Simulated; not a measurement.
# FeFBr, a composed functional: a self-consistent calculation at fixed positions

Program: an electronic-structure code (development build), plane waves with its own PAW datasets. The system is an isolated atom, molecule or cluster in a periodic box.

## Input

Lengths are in Å, energies in eV and positions fractional. Keys for the starting density, mixing and convergence are left out.

```yaml
crystal:
  lattice:
    - [11.504853, 0.0, 0.0]
    - [0.0, 10.868746, 0.0]
    - [0.0, 0.0, 10.625164]
  atoms:
    - { symbol: Fe, position: [0.414859645, 0.429560811, 0.510612204], spin: 4 }
    - { symbol: F, position: [0.390638172, 0.586499237, 0.577019764] }
    - { symbol: Br, position: [0.609361828, 0.413500763, 0.422980236] }
kpoints:
  mp_grid: { grid: [1, 1, 1], shift: [0.0, 0.0, 0.0] }
magnetization:
  spin_polarized: true
scf:
  occupations: { method: fermi_dirac }
hamiltonian:
  pseudopotentials: { kind: paw }
  xc:
    exchange: { pbe: { weight: 1.0, kappa: 0.537, mu: 0.2512 } }
    correlation: lda
basis:
  ecutwfc: 420
```

## Result

- Free energy: -8163.8656 eV per cell, -2721.2885 eV per atom (its zero depends on the PAW datasets)
- Energy extrapolated to zero smearing: -8163.8431 eV per cell
- Valence electrons: 30
- k-points at the start of the run: 1
- Spin: collinear
- Total spin moment of the cell: about 4.0 μB

Electrons near each atom are the smooth valence density's integral over a sphere (radii in Å: Fe 1.40, F 0.96, Br 1.40). The spheres may overlap, only waves up to 11 Å⁻¹ are summed, and the values aren't ionic charges. The spin moments are the program's own, from other spheres that don't overlap.

| Atom | Electrons | Spin moment, μB |
|---|---|---|
| Fe 1 | 15.11 | 2.99 |
| F 2 | 6.62 | 0.17 |
| Br 3 | 5.98 | 0.12 |

Long-wave Fourier components of the smooth valence density, as its integral over the cell times exp(-iG·r), in electrons:

| h k l | d, Å | Re | Im |
|---|---|---|---|
| 1 0 0 | 11.505 | -23.8 | -7.87 |
| 0 1 0 | 10.869 | -25.4 | -6.13 |
| 0 0 1 | 10.625 | -27.2 | 1.21 |
| 1 1 0 | 7.901 | 21.5 | 12.2 |
| 1 -1 0 | 7.901 | 19.0 | 2.00 |
| 1 0 1 | 7.806 | 26.1 | 6.70 |
| 1 0 -1 | 7.806 | 17.3 | 8.85 |
| 0 1 1 | 7.598 | 20.4 | 4.63 |
| 0 1 -1 | 7.598 | 25.9 | 7.01 |
| 1 1 1 | 6.340 | -20.8 | -10.9 |
| 1 1 -1 | 6.340 | -17.6 | -12.9 |
| 1 -1 1 | 6.340 | -23.5 | -1.07 |
| 1 -1 -1 | 6.340 | -12.2 | -3.17 |
| 2 0 0 | 5.752 | 9.34 | 13.3 |

This state isn't known to be the ground state.
